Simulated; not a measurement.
# Pb2Bi2Br2O4, r2SCAN: a self-consistent calculation at fixed positions

Program: an electronic-structure code (development build), plane waves with its own PAW datasets. The cell is a known structure type with other elements put in, at an estimated volume. It was generated, and needn't be a real material.

## Input

Lengths are in Å, energies in eV and positions fractional. Keys for the starting density, mixing and convergence are left out.

```yaml
crystal:
  lattice:
    - [-5.701583, 0.0, 0.0]
    - [0.0, -5.648893, 0.0]
    - [2.850791, 0.0, 6.294843]
  atoms:
    - { symbol: Pb, position: [0.385, 0.75, 0.77] }
    - { symbol: Pb, position: [0.615, 0.25, 0.23] }
    - { symbol: Bi, position: [0.09, 0.75, 0.18] }
    - { symbol: Bi, position: [0.91, 0.25, 0.82] }
    - { symbol: Br, position: [0.75, 0.75, 0.5] }
    - { symbol: Br, position: [0.25, 0.25, 0.5] }
    - { symbol: O, position: [0.75, 0.0, 0.0] }
    - { symbol: O, position: [0.25, 0.5, 0.0] }
    - { symbol: O, position: [0.25, 0.0, 0.0] }
    - { symbol: O, position: [0.75, 0.5, 0.0] }
kpoints:
  mp_grid: { grid: [4, 3, 3], shift: [0.0, 0.0, 0.5] }
magnetization:
  spin_polarized: false
scf:
  occupations: { method: cold, width: 0.0258 }
  lower_state_search: "off"
hamiltonian:
  pseudopotentials: { kind: paw }
  xc: r2scan
basis:
  ecutwfc: 500
```

## Result

- Free energy: -56526.3902 eV per cell, -5652.6390 eV per atom (its zero depends on the PAW datasets)
- Energy extrapolated to zero smearing: -56526.3902 eV per cell
- Valence electrons: 96
- k-points at the start of the run: 14
- Spin: not polarised

Electrons near each atom are the smooth valence density's integral over a sphere (radii in Å: Pb 1.40, Bi 1.40, Br 1.40, O 0.95). The spheres may overlap, only waves up to 11 Å⁻¹ are summed, and the values aren't ionic charges.

| Atom | Electrons |
|---|---|
| Pb 1 | 11.82 |
| Pb 2 | 11.82 |
| Bi 3 | 12.61 |
| Bi 4 | 12.61 |
| Br 5 | 6.11 |
| Br 6 | 6.11 |
| O 7 | 5.63 |
| O 8 | 5.63 |
| O 9 | 5.63 |
| O 10 | 5.63 |

Long-wave Fourier components of the smooth valence density, as the integral over the cell of the density times exp(-iG·r), in electrons:

| h k l | d, Å | Re | Im |
|---|---|---|---|
| 0 0 1 | 6.295 | 24.7 | 0.00 |
| 1 0 0 | 5.194 | 3.14 | 0.00 |
| 1 0 -1 | 5.194 | 3.14 | 0.00 |
| 0 1 1 | 4.204 | -0.72 | 0.00 |
| 0 1 -1 | 4.204 | 0.72 | 0.00 |
| 1 1 0 | 3.823 | 14.3 | 0.00 |
| 1 1 -1 | 3.823 | -14.3 | 0.00 |
| 1 -1 0 | 3.823 | -14.3 | 0.00 |
| 1 -1 -1 | 3.823 | 14.3 | 0.00 |
| 1 0 1 | 3.380 | 7.16 | 0.00 |
| 1 0 -2 | 3.380 | 7.16 | 0.00 |
| 0 0 2 | 3.147 | -0.76 | 0.00 |
| 1 1 1 | 2.900 | 32.2 | 0.00 |
| 1 1 -2 | 2.900 | -32.2 | 0.00 |

This state isn't known to be the ground state.
